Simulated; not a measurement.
# ZrGaNi2, PBE: a self-consistent calculation at fixed positions

Program: an electronic-structure code (development build), plane waves with its own PAW datasets. The cell is strained, with displaced atoms. It was generated, and needn't be a real material.

## Input

Lengths are in Å, energies in eV and positions fractional. Keys for the starting density, mixing and convergence are left out.

```yaml
crystal:
  lattice:
    - [0.008198, 3.050377, 3.054235]
    - [3.033361, 0.002172, 3.060261]
    - [3.042407, 3.065449, -0.006875]
  atoms:
    - { symbol: Zr, position: [0.495455, 0.5075, 0.507186] }
    - { symbol: Ga, position: [0.023378, 0.919298, 0.943407] }
    - { symbol: Ni, position: [0.317173, 0.272075, 0.242102] }
    - { symbol: Ni, position: [0.745794, 0.750129, 0.705566] }
kpoints:
  mp_grid: { grid: [5, 5, 5], shift: [0.0, 0.0, 0.0] }
magnetization:
  spin_polarized: false
scf:
  occupations: { method: tetrahedron }
  lower_state_search: "off"
hamiltonian:
  pseudopotentials: { kind: paw }
  xc: pbe
basis:
  ecutwfc: 420
```

## Result

- Free energy: -19647.6432 eV per cell, -4911.9108 eV per atom (its zero depends on the PAW datasets)
- Valence electrons: 61
- k-points at the start of the run: 63
- Spin: not polarised

Electrons near each atom are the smooth valence density's integral over a sphere (radii in Å: Zr 1.40, Ga 1.40, Ni 1.38). The spheres may overlap, only waves up to 11 Å⁻¹ are summed, and the values aren't ionic charges.

| Atom | Electrons |
|---|---|
| Zr 1 | 10.35 |
| Ga 2 | 12.41 |
| Ni 3 | 17.93 |
| Ni 4 | 17.86 |

Long-wave Fourier components of the smooth valence density, as the integral over the cell of the density times exp(-iG·r), in electrons:

| h k l | d, Å | Re | Im |
|---|---|---|---|
| 0 0 1 | 3.534 | -1.09 | 3.24 |
| 1 1 1 | 3.524 | 12.0 | 5.74 |
| 0 1 0 | 3.520 | -0.41 | 5.29 |
| 1 0 0 | 3.511 | -3.63 | -0.37 |
| 1 1 0 | 3.061 | -10.7 | 10.1 |
| 1 0 1 | 3.057 | -10.9 | 2.68 |
| 0 1 1 | 3.034 | -15.0 | 3.85 |
| 0 1 -1 | 2.167 | 32.6 | -4.08 |
| 1 1 2 | 2.159 | 26.3 | 7.21 |
| 2 1 1 | 2.158 | 26.9 | -1.51 |
| 1 0 -1 | 2.155 | 30.7 | -11.1 |
| 1 2 1 | 2.154 | 25.4 | 3.06 |
| 1 -1 0 | 2.147 | 31.1 | -6.95 |
| 1 0 2 | 1.847 | 11.3 | 4.73 |

This state isn't known to be the ground state. Spin polarisation was switched off, and a magnetic state may lie much lower.
